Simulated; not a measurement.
# Ga6Li2Ce2, PBE +U: a self-consistent calculation at fixed positions

Program: an electronic-structure code (development build), plane waves with its own PAW datasets. The cell is a known structure type with other elements put in, at an estimated volume. It was generated, and needn't be a real material.

## Input

Lengths are in Å, energies in eV and positions fractional. Keys for the starting density, mixing and convergence are left out.

```yaml
crystal:
  lattice:
    - [4.32948359, 4.32948359, 0.0]
    - [0.0, 4.32948359, 4.32948359]
    - [4.32948359, 0.0, 4.32948359]
  atoms:
    - { symbol: Ga, position: [0.25, 0.75, 0.25] }
    - { symbol: Ga, position: [0.75, 0.25, 0.75] }
    - { symbol: Ga, position: [0.25, 0.25, 0.75] }
    - { symbol: Ga, position: [0.75, 0.75, 0.25] }
    - { symbol: Ga, position: [0.25, 0.75, 0.75] }
    - { symbol: Ga, position: [0.75, 0.25, 0.25] }
    - { symbol: Li, position: [0.0, 0.0, 0.0] }
    - { symbol: Li, position: [0.5, 0.5, 0.5] }
    - { symbol: Ce, position: [0.25, 0.25, 0.25] }
    - { symbol: Ce, position: [0.75, 0.75, 0.75] }
kpoints:
  mp_grid: { grid: [4, 4, 4], shift: [0.0, 0.0, 0.0] }
magnetization:
  spin_polarized: true
scf:
  occupations: { method: fermi_dirac }
hamiltonian:
  pseudopotentials: { kind: paw }
  xc: pbe
  hubbard:
    projectors: all-electron-ortho-atomic
    sites: [{ species: Ce, l: f, u_eff: 2.82 }]
basis:
  ecutwfc: 420
```

## Result

- Free energy: -36258.1261 eV per cell, -3625.8126 eV per atom (its zero depends on the PAW datasets)
- Energy extrapolated to zero smearing: -36258.0445 eV per cell
- Valence electrons: 108
- k-points at the start of the run: 36 (the crystal's symmetry wasn't imposed)
- Spin: collinear
- Total spin moment of the cell: about 1.9 μB

Electrons near each atom are the smooth valence density's integral over a sphere (radii in Å: Ga 1.40, Li 1.40, Ce 1.40). The spheres may overlap, only waves up to 11 Å⁻¹ are summed, and the values aren't ionic charges. The spin moments are the program's own, from other spheres that don't overlap.

| Atom | Electrons | Spin moment, μB |
|---|---|---|
| Ga 1 | 12.19 | 0.00 |
| Ga 2 | 12.19 | 0.00 |
| Ga 3 | 12.19 | 0.00 |
| Ga 4 | 12.19 | 0.00 |
| Ga 5 | 12.19 | 0.00 |
| Ga 6 | 12.19 | 0.00 |
| Li 7 | 4.44 | 0.00 |
| Li 8 | 4.44 | 0.00 |
| Ce 9 | 9.47 | 0.91 |
| Ce 10 | 9.47 | 0.91 |

Long-wave Fourier components of the smooth valence density, as its integral over the cell times exp(-iG·r), in electrons:

| h k l | d, Å | Re | Im |
|---|---|---|---|
| 0 1 1 | 4.330 | 11.4 | 0.00 |
| 1 0 1 | 4.330 | 11.4 | 0.00 |
| 1 1 0 | 4.330 | 11.4 | 0.00 |
| 0 1 -1 | 3.061 | -5.09 | 0.00 |
| 1 0 -1 | 3.061 | -5.09 | 0.00 |
| 1 1 2 | 3.061 | -5.09 | 0.00 |
| 1 2 1 | 3.061 | -5.09 | 0.00 |
| 1 -1 0 | 3.061 | -5.09 | 0.00 |
| 2 1 1 | 3.061 | -5.09 | 0.00 |
| 0 0 2 | 2.500 | -51.5 | 0.00 |
| 0 2 0 | 2.500 | -51.5 | 0.00 |
| 2 0 0 | 2.500 | -51.5 | 0.00 |
| 2 2 2 | 2.500 | -51.5 | 0.00 |
| 0 2 2 | 2.165 | 51.1 | 0.00 |

This state isn't known to be the ground state. An open f shell has many self-consistent states, and a run often ends in a higher one.
